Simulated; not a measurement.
# F14Fe2, PBE: a self-consistent calculation at fixed positions

Program: an electronic-structure code (development build), plane waves with its own PAW datasets. The cell is a known structure type with other elements put in, then strained and with its atoms displaced. It was generated, and needn't be a real material.

## Input

Lengths are in Å, energies in eV and positions fractional. Keys for the starting density, mixing and convergence are left out.

```yaml
crystal:
  lattice:
    - [-7.917588, -0.006736, -0.021568]
    - [0.004158, -4.020716, 2.777575]
    - [0.010994, 4.015721, 2.770359]
  atoms:
    - { symbol: F, position: [0.928322, 0.169857, 0.338229] }
    - { symbol: F, position: [0.071495, 0.339155, 0.16156] }
    - { symbol: F, position: [0.572495, 0.667752, 0.837524] }
    - { symbol: F, position: [0.429593, 0.837428, 0.668641] }
    - { symbol: Fe, position: [0.000202, 0.000228, 0.002135] }
    - { symbol: Fe, position: [0.500349, 0.503456, 0.502249] }
    - { symbol: F, position: [0.169308, 0.921177, 0.159009] }
    - { symbol: F, position: [0.833897, 0.163434, 0.920566] }
    - { symbol: F, position: [0.334553, 0.418143, 0.657846] }
    - { symbol: F, position: [0.665751, 0.65916, 0.417827] }
    - { symbol: F, position: [0.999951, 0.288814, 0.293503] }
    - { symbol: F, position: [0.498815, 0.795831, 0.794743] }
    - { symbol: F, position: [0.884909, 0.935266, 0.264377] }
    - { symbol: F, position: [0.120034, 0.257817, 0.932421] }
    - { symbol: F, position: [0.615508, 0.437305, 0.761335] }
    - { symbol: F, position: [0.383155, 0.757618, 0.437265] }
kpoints:
  mp_grid: { grid: [3, 4, 4], shift: [0.0, 0.5, 0.5] }
magnetization:
  spin_polarized: false
scf:
  occupations: { method: fermi_dirac }
  lower_state_search: "off"
hamiltonian:
  pseudopotentials: { kind: paw }
  xc: pbe
basis:
  ecutwfc: 420
```

## Result

- Free energy: -20081.8074 eV per cell, -1255.1130 eV per atom (its zero depends on the PAW datasets)
- Energy extrapolated to zero smearing: -20081.5570 eV per cell
- Valence electrons: 130
- k-points at the start of the run: 24
- Spin: not polarised

Electrons near each atom are the smooth valence density's integral over a sphere (radii in Å: F 0.96, Fe 1.40). The spheres may overlap, only waves up to 11 Å⁻¹ are summed, and the values aren't ionic charges.

| Atom | Electrons |
|---|---|
| F 1 | 10.49 |
| F 2 | 10.12 |
| F 3 | 10.33 |
| F 4 | 10.52 |
| Fe 5 | 22.15 |
| Fe 6 | 22.54 |
| F 7 | 6.87 |
| F 8 | 6.86 |
| F 9 | 6.88 |
| F 10 | 6.88 |
| F 11 | 11.56 |
| F 12 | 11.63 |
| F 13 | 7.82 |
| F 14 | 7.87 |
| F 15 | 7.95 |
| F 16 | 7.91 |

Long-wave Fourier components of the smooth valence density, as its integral over the cell times exp(-iG·r), in electrons:

| h k l | d, Å | Re | Im |
|---|---|---|---|
| 1 0 0 | 7.918 | -0.21 | -0.21 |
| 0 1 0 | 4.569 | -0.05 | 0.03 |
| 0 0 1 | 4.562 | 0.07 | 0.21 |
| 0 1 -1 | 4.018 | 39.1 | -0.11 |
| 1 -1 0 | 3.964 | 39.1 | 36.0 |
| 1 0 -1 | 3.962 | 38.7 | 35.9 |
| 2 0 0 | 3.959 | 41.6 | 0.02 |
| 1 1 0 | 3.952 | 38.9 | -36.6 |
| 1 0 1 | 3.943 | 38.9 | -36.3 |
| 1 1 -1 | 3.586 | -1.89 | 0.06 |
| 1 -1 1 | 3.581 | 1.14 | -0.42 |
| 2 0 -1 | 2.998 | -2.32 | -15.8 |
| 2 -1 0 | 2.997 | 1.86 | 14.8 |
| 2 1 0 | 2.987 | -1.83 | 15.6 |

This state isn't known to be the ground state.
